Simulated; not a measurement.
# IAs2DyO4, r2SCAN: a self-consistent calculation at fixed positions

Program: an electronic-structure code (development build), plane waves with its own PAW datasets. The cell is a known structure type with other elements put in, at an estimated volume. It was generated, and needn't be a real material.

## Input

Lengths are in Å, energies in eV and positions fractional. Keys for the starting density, mixing and convergence are left out.

```yaml
crystal:
  lattice:
    - [3.735888, 0.0, 0.0]
    - [0.0, 3.735888, 0.0]
    - [0.0, 0.0, 9.162632]
  atoms:
    - { symbol: I, position: [0.0, 0.0, 0.5] }
    - { symbol: As, position: [0.5, 0.5, 0.7416] }
    - { symbol: As, position: [0.5, 0.5, 0.2584] }
    - { symbol: Dy, position: [0.0, 0.0, 0.0] }
    - { symbol: O, position: [0.5, 0.0, 0.858] }
    - { symbol: O, position: [0.0, 0.5, 0.858] }
    - { symbol: O, position: [0.5, 0.0, 0.142] }
    - { symbol: O, position: [0.0, 0.5, 0.142] }
kpoints:
  mp_grid: { grid: [5, 5, 2], shift: [0.0, 0.0, 0.0] }
magnetization:
  spin_polarized: false
scf:
  occupations: { method: fermi_dirac }
  lower_state_search: standard
hamiltonian:
  pseudopotentials: { kind: paw }
  xc: r2scan
basis:
  ecutwfc: 500
```

## Result

- Free energy: -30147.0784 eV per cell, -3768.3848 eV per atom (its zero depends on the PAW datasets)
- Energy extrapolated to zero smearing: -30146.9632 eV per cell
- Valence electrons: 91
- k-points at the start of the run: 26 (the crystal's symmetry wasn't imposed)
- Spin: not polarised

Electrons near each atom are the smooth valence density's integral over a sphere (radii in Å: I 1.40, As 1.40, Dy 1.40, O 0.95). The spheres may overlap, only waves up to 11 Å⁻¹ are summed, and the values aren't ionic charges.

| Atom | Electrons |
|---|---|
| I 1 | 15.08 |
| As 2 | 13.67 |
| As 3 | 13.67 |
| Dy 4 | 18.09 |
| O 5 | 5.69 |
| O 6 | 5.69 |
| O 7 | 5.69 |
| O 8 | 5.69 |

Long-wave Fourier components of the smooth valence density, as its integral over the cell times exp(-iG·r), in electrons:

| h k l | d, Å | Re | Im |
|---|---|---|---|
| 0 0 1 | 9.163 | 15.9 | 0.00 |
| 0 0 2 | 4.581 | 0.59 | 0.00 |
| 0 1 0 | 3.736 | 4.25 | 0.00 |
| 1 0 0 | 3.736 | 4.23 | 0.00 |
| 0 1 1 | 3.459 | 3.78 | 0.00 |
| 0 1 -1 | 3.459 | 3.78 | 0.00 |
| 1 0 1 | 3.459 | 3.77 | 0.00 |
| 1 0 -1 | 3.459 | 3.77 | 0.00 |
| 0 0 3 | 3.054 | -10.6 | 0.00 |
| 0 1 2 | 2.895 | 41.2 | 0.00 |
| 0 1 -2 | 2.895 | 41.2 | 0.00 |
| 1 0 2 | 2.895 | 41.2 | 0.00 |
| 1 0 -2 | 2.895 | 41.2 | 0.00 |
| 1 1 0 | 2.642 | 22.0 | 0.00 |

This state isn't known to be the ground state.
